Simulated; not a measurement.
# O6Ga2Sn2, a composed functional: a self-consistent calculation at fixed positions

Program: an electronic-structure code (development build), plane waves with its own PAW datasets. The cell is a known structure type with other elements put in, at an estimated volume, with no exact symmetry. It was generated, and needn't be a real material.

## Input

Lengths are in Å, energies in eV and positions fractional. Keys for the starting density, mixing and convergence are left out.

```yaml
crystal:
  lattice:
    - [1.59424508, 2.84794848, 0.01225682]
    - [-1.67469155, 2.89439452, 0.02875207]
    - [-0.05999746, 0.08611437, 12.03700188]
  atoms:
    - { symbol: O, position: [0.332692, 0.304388, 0.084246] }
    - { symbol: O, position: [0.7137, 0.630619, 0.59761] }
    - { symbol: O, position: [0.360234, 0.377862, 0.409436] }
    - { symbol: O, position: [0.528059, 0.710119, 0.906792] }
    - { symbol: O, position: [0.024293, 0.958811, 0.244592] }
    - { symbol: O, position: [0.975351, 0.028502, 0.748776] }
    - { symbol: Ga, position: [0.277801, 0.336377, 0.27945] }
    - { symbol: Ga, position: [0.648094, 0.638014, 0.749764] }
    - { symbol: Sn, position: [0.053655, 0.971965, 0.02925] }
    - { symbol: Sn, position: [0.931912, 0.998301, 0.515961] }
kpoints:
  mp_grid: { grid: [6, 6, 2], shift: [0.0, 0.5, 0.5] }
magnetization:
  spin_polarized: false
scf:
  occupations: { method: fermi_dirac, width: 0.0135 }
  lower_state_search: "off"
hamiltonian:
  pseudopotentials: { kind: paw }
  xc:
    exchange: { pbe: { weight: 1.0, kappa: 1.069, mu: 0.2732 } }
    correlation: { pbe: { weight: 1.0, beta: 0.0511 } }
basis:
  ecutwfc: 420
```

## Result

- Free energy: -23229.5142 eV per cell, -2322.9514 eV per atom (its zero depends on the PAW datasets)
- Energy extrapolated to zero smearing: -23229.5130 eV per cell
- Valence electrons: 90
- k-points at the start of the run: 36
- Spin: not polarised

Electrons near each atom are the smooth valence density's integral over a sphere (radii in Å: O 0.95, Ga 1.40, Sn 1.40). The spheres may overlap, only waves up to 11 Å⁻¹ are summed, and the values aren't ionic charges.

| Atom | Electrons |
|---|---|
| O 1 | 5.87 |
| O 2 | 5.88 |
| O 3 | 5.95 |
| O 4 | 5.73 |
| O 5 | 5.79 |
| O 6 | 5.86 |
| Ga 7 | 13.71 |
| Ga 8 | 13.48 |
| Sn 9 | 12.79 |
| Sn 10 | 12.63 |

Long-wave Fourier components of the smooth valence density, as its integral over the cell times exp(-iG·r), in electrons:

| h k l | d, Å | Re | Im |
|---|---|---|---|
| 0 0 1 | 12.036 | -2.13 | -0.33 |
| 0 0 2 | 6.018 | -1.70 | -2.69 |
| 0 0 3 | 4.012 | 4.95 | -3.98 |
| 0 0 4 | 3.009 | 26.2 | -13.8 |
| 0 1 0 | 2.875 | 5.32 | 1.22 |
| 1 1 0 | 2.870 | 9.78 | -0.70 |
| 1 0 0 | 2.806 | 6.02 | -3.08 |
| 0 1 1 | 2.806 | -16.1 | 0.95 |
| 1 1 1 | 2.801 | 24.5 | -2.59 |
| 0 1 -1 | 2.786 | 23.2 | 4.11 |
| 1 1 -1 | 2.783 | -20.6 | -10.9 |
| 1 0 -1 | 2.734 | 22.0 | -2.51 |
| 1 0 1 | 2.732 | -25.5 | -11.6 |
| 0 1 2 | 2.610 | 13.3 | -4.95 |

This state isn't known to be the ground state.
